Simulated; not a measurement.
# Rh3Sc, PBE0: a self-consistent calculation at fixed positions

Program: an electronic-structure code (development build), plane waves with its own PAW datasets. The cell is strained, with displaced atoms. It was generated, and needn't be a real material.

## Input

Lengths are in Å, energies in eV and positions fractional. Keys for the starting density, mixing and convergence are left out.

```yaml
crystal:
  lattice:
    - [3.851895, 0.07242, 0.035921]
    - [0.07242, 3.81979, 0.126857]
    - [0.035921, 0.126857, 3.771666]
  atoms:
    - { symbol: Rh, position: [0.987871, 0.491847, 0.50152], spin: 1.0 }
    - { symbol: Rh, position: [0.480677, 0.025242, 0.478027], spin: 1.0 }
    - { symbol: Rh, position: [0.49848, 0.519296, 0.999464], spin: 1.0 }
    - { symbol: Sc, position: [0.032845, 0.982164, 0.982882] }
kpoints:
  mp_grid: { grid: [5, 5, 5], shift: [0, 0, 0] }
magnetization:
  spin_polarized: true
scf:
  occupations: { method: fermi_dirac }
hamiltonian:
  pseudopotentials: { kind: paw }
  xc: pbe0
basis:
  ecutwfc: 420
```

## Result

- Free energy: -21350.8767 eV per cell, -5337.7192 eV per atom (its zero depends on the PAW datasets)
- Energy extrapolated to zero smearing: -21350.8647 eV per cell
- Valence electrons: 62
- k-points at the start of the run: 63
- Spin: collinear, with every site's spin moment under 0.01 μB

Electrons near each atom are the smooth valence density's integral over a sphere (radii in Å: Rh 1.40, Sc 1.40). The spheres may overlap, only waves up to 11 Å⁻¹ are summed, and the values aren't ionic charges.

| Atom | Electrons |
|---|---|
| Rh 1 | 16.60 |
| Rh 2 | 16.63 |
| Rh 3 | 16.62 |
| Sc 4 | 10.08 |

Long-wave Fourier components of the smooth valence density, as the integral over the cell of the density times exp(-iG·r), in electrons:

| h k l | d, Å | Re | Im |
|---|---|---|---|
| 1 0 0 | 3.849 | -5.23 | -2.30 |
| 0 1 0 | 3.811 | -5.21 | -0.24 |
| 0 0 1 | 3.765 | -5.01 | -0.75 |
| 0 1 1 | 2.772 | -4.21 | 3.11 |
| 1 1 0 | 2.760 | -4.11 | -2.58 |
| 1 0 1 | 2.715 | -4.39 | 1.16 |
| 1 0 -1 | 2.669 | -4.23 | -2.82 |
| 1 -1 0 | 2.660 | -3.97 | -3.43 |
| 0 1 -1 | 2.594 | -3.41 | 4.51 |
| 1 1 1 | 2.292 | 28.9 | 0.95 |
| 1 -1 -1 | 2.209 | 27.1 | 0.45 |
| 1 1 -1 | 2.165 | 26.6 | -2.03 |
| 1 -1 1 | 2.138 | 25.6 | 3.17 |
| 2 0 0 | 1.925 | 22.0 | 1.07 |

This state isn't known to be the ground state.
